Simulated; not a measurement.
# BeCo, PBE: a self-consistent calculation at fixed positions

Program: an electronic-structure code (development build), plane waves with its own PAW datasets. The cell is strained, with displaced atoms. It was generated, and needn't be a real material.

## Input

Lengths are in Å, energies in eV and positions fractional. Keys for the starting density, mixing and convergence are left out.

```yaml
crystal:
  lattice:
    - [2.659281, 0.034352, -0.029745]
    - [0.034352, 2.601431, -0.013586]
    - [-0.029745, -0.013586, 2.629489]
  atoms:
    - { symbol: Be, position: [0.98881, 0.019856, 0.005179] }
    - { symbol: Co, position: [0.511164, 0.512153, 0.486258] }
kpoints:
  mp_grid: { grid: [7, 7, 7], shift: [0.5, 0.5, 0.0] }
magnetization:
  spin_polarized: false
scf:
  occupations: { method: gaussian, width: 0.0145 }
  lower_state_search: "off"
hamiltonian:
  pseudopotentials: { kind: paw }
  xc: pbe
basis:
  ecutwfc: 420
```

## Result

- Free energy: -5219.4433 eV per cell, -2609.7216 eV per atom (its zero depends on the PAW datasets)
- Energy extrapolated to zero smearing: -5219.4431 eV per cell
- Valence electrons: 19
- k-points at the start of the run: 172
- Spin: not polarised

Electrons near each atom are the smooth valence density's integral over a sphere (radii in Å: Be 1.31, Co 1.39). The spheres may overlap, only waves up to 11 Å⁻¹ are summed, and the values aren't ionic charges.

| Atom | Electrons |
|---|---|
| Be 1 | 2.51 |
| Co 2 | 17.13 |

Long-wave Fourier components of the smooth valence density, as its integral over the cell times exp(-iG·r), in electrons:

| h k l | d, Å | Re | Im |
|---|---|---|---|
| 1 0 0 | 2.658 | -11.3 | 0.87 |
| 0 0 1 | 2.629 | -11.2 | -1.04 |
| 0 1 0 | 2.601 | -11.2 | 0.83 |
| 1 0 -1 | 1.890 | 8.96 | -1.40 |
| 1 1 0 | 1.883 | 8.94 | -1.32 |
| 0 1 -1 | 1.858 | 8.79 | -1.44 |
| 1 0 1 | 1.849 | 8.85 | 0.14 |
| 0 1 1 | 1.840 | 8.81 | 0.08 |
| 1 -1 0 | 1.835 | 8.78 | 0.06 |
| 1 1 -1 | 1.548 | -7.23 | 1.70 |
| 1 1 1 | 1.515 | -7.23 | 0.44 |
| 1 -1 -1 | 1.511 | -7.19 | 0.56 |
| 1 -1 1 | 1.499 | -7.11 | -0.67 |
| 2 0 0 | 1.329 | 5.85 | -0.84 |

This state isn't known to be the ground state.
